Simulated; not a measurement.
# Pt8Sb16, r2SCAN: a self-consistent calculation at fixed positions

Program: an electronic-structure code (development build), plane waves with its own PAW datasets. The cell is strained, with displaced atoms. It was generated, and needn't be a real material.

## Input

Lengths are in Å, energies in eV and positions fractional. Keys for the starting density, mixing and convergence are left out.

```yaml
crystal:
  lattice:
    - [12.83229, -0.01686, 0.076816]
    - [-0.00843, 6.629672, -0.068944]
    - [0.038408, -0.068944, 6.644522]
  atoms:
    - { symbol: Pt, position: [0.001477, 0.029706, 0.010631] }
    - { symbol: Pt, position: [0.495092, 0.003895, 0.965813] }
    - { symbol: Pt, position: [0.245219, 0.98195, 0.513647] }
    - { symbol: Pt, position: [0.738666, 0.975727, 0.516409] }
    - { symbol: Pt, position: [0.249772, 0.520794, 0.001173] }
    - { symbol: Pt, position: [0.739354, 0.519969, 0.984078] }
    - { symbol: Pt, position: [0.020437, 0.488725, 0.510787] }
    - { symbol: Pt, position: [0.512028, 0.481121, 0.513531] }
    - { symbol: Sb, position: [0.197388, 0.359769, 0.387969] }
    - { symbol: Sb, position: [0.699183, 0.382771, 0.412004] }
    - { symbol: Sb, position: [0.069465, 0.600948, 0.860089] }
    - { symbol: Sb, position: [0.57079, 0.608901, 0.866112] }
    - { symbol: Sb, position: [0.434943, 0.096915, 0.608952] }
    - { symbol: Sb, position: [0.936446, 0.119287, 0.606985] }
    - { symbol: Sb, position: [0.314147, 0.844017, 0.159023] }
    - { symbol: Sb, position: [0.804519, 0.846664, 0.077354] }
    - { symbol: Sb, position: [0.31603, 0.630683, 0.64027] }
    - { symbol: Sb, position: [0.83086, 0.596555, 0.631038] }
    - { symbol: Sb, position: [0.441957, 0.336564, 0.118808] }
    - { symbol: Sb, position: [0.924265, 0.362088, 0.098831] }
    - { symbol: Sb, position: [0.06561, 0.871582, 0.378029] }
    - { symbol: Sb, position: [0.567745, 0.850779, 0.396893] }
    - { symbol: Sb, position: [0.179252, 0.148346, 0.899442] }
    - { symbol: Sb, position: [0.674991, 0.125825, 0.910262] }
kpoints:
  mp_grid: { grid: [2, 3, 3], shift: [0.0, 0.5, 0.5] }
magnetization:
  spin_polarized: false
scf:
  occupations: { method: fermi_dirac }
  lower_state_search: "off"
hamiltonian:
  pseudopotentials: { kind: paw }
  xc: r2scan
basis:
  ecutwfc: 500
```

## Result

- Free energy: -204287.1377 eV per cell, -8511.9641 eV per atom (its zero depends on the PAW datasets)
- Energy extrapolated to zero smearing: -204287.0448 eV per cell
- Valence electrons: 384
- k-points at the start of the run: 10
- Spin: not polarised

Electrons near each atom are the smooth valence density's integral over a sphere (radii in Å: Pt 1.40, Sb 1.40). The spheres may overlap, only waves up to 11 Å⁻¹ are summed, and the values aren't ionic charges.

| Atom | Electrons |
|---|---|
| Pt 1 | 17.12 |
| Pt 2 | 17.21 |
| Pt 3 | 17.19 |
| Pt 4 | 17.00 |
| Pt 5 | 17.21 |
| Pt 6 | 17.39 |
| Pt 7 | 17.20 |
| Pt 8 | 17.12 |
| Sb 9 | 13.15 |
| Sb 10 | 13.16 |
| Sb 11 | 13.19 |
| Sb 12 | 13.29 |
| Sb 13 | 13.22 |
| Sb 14 | 13.09 |
| Sb 15 | 13.15 |
| Sb 16 | 13.23 |
| Sb 17 | 13.14 |
| Sb 18 | 13.21 |
| Sb 19 | 13.12 |
| Sb 20 | 13.16 |
| Sb 21 | 13.16 |
| Sb 22 | 13.21 |
| Sb 23 | 13.12 |
| Sb 24 | 13.22 |

Long-wave Fourier components of the smooth valence density, as its integral over the cell times exp(-iG·r), in electrons:

| h k l | d, Å | Re | Im |
|---|---|---|---|
| 1 0 0 | 12.832 | -2.23 | -0.48 |
| 0 0 1 | 6.643 | -1.25 | 14.1 |
| 0 1 0 | 6.629 | -4.84 | 0.39 |
| 2 0 0 | 6.416 | -2.44 | -10.7 |
| 1 0 1 | 5.928 | -5.00 | 2.67 |
| 1 -1 0 | 5.895 | -2.95 | 1.62 |
| 1 1 0 | 5.883 | -4.20 | -7.90 |
| 1 0 -1 | 5.871 | 6.61 | 6.45 |
| 0 1 -1 | 4.742 | -0.32 | 1.33 |
| 0 1 1 | 4.644 | -2.93 | -11.5 |
| 2 0 1 | 4.642 | -0.40 | 8.98 |
| 2 -1 0 | 4.616 | 6.99 | 18.2 |
| 2 1 0 | 4.604 | 6.39 | -10.0 |
| 2 0 -1 | 4.588 | -4.46 | -0.78 |

This state isn't known to be the ground state.
